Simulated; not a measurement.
# SbNHo3, a composed functional: a self-consistent calculation at fixed positions

Program: an electronic-structure code (development build), plane waves with its own PAW datasets. The cell is a known structure type with other elements put in, then strained and with its atoms displaced. It was generated, and needn't be a real material.

## Input

Lengths are in Å, energies in eV and positions fractional. Keys for the starting density, mixing and convergence are left out.

```yaml
crystal:
  lattice:
    - [4.953224, 0.07631, 0.055323]
    - [0.07631, 4.834993, -0.000715]
    - [0.055323, -0.000715, 4.812184]
  atoms:
    - { symbol: Sb, position: [0.980415, 0.960954, 0.007876] }
    - { symbol: "N", position: [0.553304, 0.47378, 0.453212] }
    - { symbol: Ho, position: [0.499333, 0.50848, 0.976554] }
    - { symbol: Ho, position: [0.981402, 0.438599, 0.499371] }
    - { symbol: Ho, position: [0.517739, 0.019628, 0.465333] }
kpoints:
  mp_grid: { grid: [4, 4, 4], shift: [0.5, 0.0, 0.5] }
magnetization:
  spin_polarized: false
scf:
  occupations: { method: fermi_dirac }
  lower_state_search: standard
hamiltonian:
  pseudopotentials: { kind: paw }
  xc: { exchange: r2scan, correlation: pbe }
basis:
  ecutwfc: 500
```

## Result

- Free energy: -40867.8005 eV per cell, -8173.5601 eV per atom (its zero depends on the PAW datasets)
- Energy extrapolated to zero smearing: -40867.2700 eV per cell
- Valence electrons: 83
- k-points at the start of the run: 32
- Spin: not polarised

Electrons near each atom are the smooth valence density's integral over a sphere (radii in Å: Sb 1.40, N 1.02, Ho 1.40). The spheres may overlap, only waves up to 11 Å⁻¹ are summed, and the values aren't ionic charges.

| Atom | Electrons |
|---|---|
| Sb 1 | 13.18 |
| N 2 | 4.95 |
| Ho 3 | 19.00 |
| Ho 4 | 19.10 |
| Ho 5 | 19.07 |

Long-wave Fourier components of the smooth valence density, as its integral over the cell times exp(-iG·r), in electrons:

| h k l | d, Å | Re | Im |
|---|---|---|---|
| 1 0 0 | 4.950 | -9.60 | 6.91 |
| 0 1 0 | 4.833 | -8.83 | -5.53 |
| 0 0 1 | 4.811 | -9.30 | -3.17 |
| 1 1 0 | 3.514 | 0.62 | -1.52 |
| 1 0 1 | 3.490 | -0.70 | -1.89 |
| 1 0 -1 | 3.412 | -2.38 | -4.95 |
| 0 1 -1 | 3.411 | -1.28 | 15.7 |
| 0 1 1 | 3.408 | -2.47 | 6.49 |
| 1 -1 0 | 3.406 | -0.98 | 1.50 |
| 1 1 1 | 2.859 | 42.4 | 9.67 |
| 1 1 -1 | 2.817 | 40.5 | 2.90 |
| 1 -1 1 | 2.801 | 42.7 | 1.45 |
| 1 -1 -1 | 2.759 | 43.5 | -5.49 |
| 2 0 0 | 2.475 | 44.1 | 0.15 |

This state isn't known to be the ground state.
